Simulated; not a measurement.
# La2Si4Al2, a composed functional: a self-consistent calculation at fixed positions

Program: an electronic-structure code (development build), plane waves with its own PAW datasets. The cell is a known structure type with other elements put in, at an estimated volume, with no exact symmetry. It was generated, and needn't be a real material.

## Input

Lengths are in Å, energies in eV and positions fractional. Keys for the starting density, mixing and convergence are left out.

```yaml
crystal:
  lattice:
    - [2.13472575, 3.70810522, -0.01799727]
    - [-2.12606637, 3.70310559, -0.03273808]
    - [0.04018056, -0.07984191, 11.62669874]
  atoms:
    - { symbol: La, position: [0.956553, 0.04624, 0.187315] }
    - { symbol: La, position: [0.020755, 0.004133, 0.814605] }
    - { symbol: Si, position: [0.326401, 0.345232, 0.986218] }
    - { symbol: Si, position: [0.657203, 0.694551, 0.00717] }
    - { symbol: Si, position: [0.318604, 0.351863, 0.350565] }
    - { symbol: Si, position: [0.68359, 0.645582, 0.626573] }
    - { symbol: Al, position: [0.341378, 0.354383, 0.588175] }
    - { symbol: Al, position: [0.694174, 0.643402, 0.414783] }
kpoints:
  mp_grid: { grid: [3, 3, 1], shift: [0, 0, 0] }
magnetization:
  spin_polarized: false
scf:
  occupations: { method: fermi_dirac }
hamiltonian:
  pseudopotentials: { kind: paw }
  xc:
    exchange: pbe
    correlation: pbe
    exx: { coeff: 0.124, omega: 0.215 }
basis:
  ecutwfc: 420
```

## Result

The hybrid ran on the mesh above. Its free energy and density were then corrected to a 5×5×2 mesh, by adding the change that a PBE run showed between the two meshes.

- Free energy: -16127.9331 eV per cell, -2015.9916 eV per atom (its zero depends on the PAW datasets)
- Valence electrons: 44
- k-points at the start of the run: 5
- Spin: not polarised

Electrons near each atom are the smooth valence density's integral over a sphere (radii in Å: La 1.40, Si 1.40, Al 1.40). The spheres may overlap, only waves up to 11 Å⁻¹ are summed, and the values aren't ionic charges.

| Atom | Electrons |
|---|---|
| La 1 | 8.18 |
| La 2 | 8.17 |
| Si 3 | 3.37 |
| Si 4 | 3.36 |
| Si 5 | 3.39 |
| Si 6 | 3.48 |
| Al 7 | 2.09 |
| Al 8 | 2.11 |

Long-wave Fourier components of the smooth valence density, as the integral over the cell of the density times exp(-iG·r), in electrons:

| h k l | d, Å | Re | Im |
|---|---|---|---|
| 0 0 1 | 11.626 | 5.88 | -0.21 |
| 0 0 2 | 5.813 | -4.67 | 0.21 |
| 0 0 3 | 3.875 | -3.69 | 1.16 |
| 1 1 0 | 3.705 | 6.28 | -0.73 |
| 1 0 0 | 3.698 | 6.41 | 0.77 |
| 0 1 0 | 3.690 | 5.58 | -1.52 |
| 1 1 -1 | 3.545 | 1.98 | -0.15 |
| 0 1 -1 | 3.530 | 6.99 | -0.75 |
| 1 0 -1 | 3.525 | 3.15 | -0.14 |
| 1 0 1 | 3.523 | 4.32 | -0.01 |
| 1 1 1 | 3.516 | 5.69 | -0.05 |
| 0 1 1 | 3.504 | 2.27 | -0.39 |
| 1 1 -2 | 3.144 | -6.10 | 0.34 |
| 0 1 -2 | 3.134 | -7.59 | 1.24 |

This state isn't known to be the ground state.
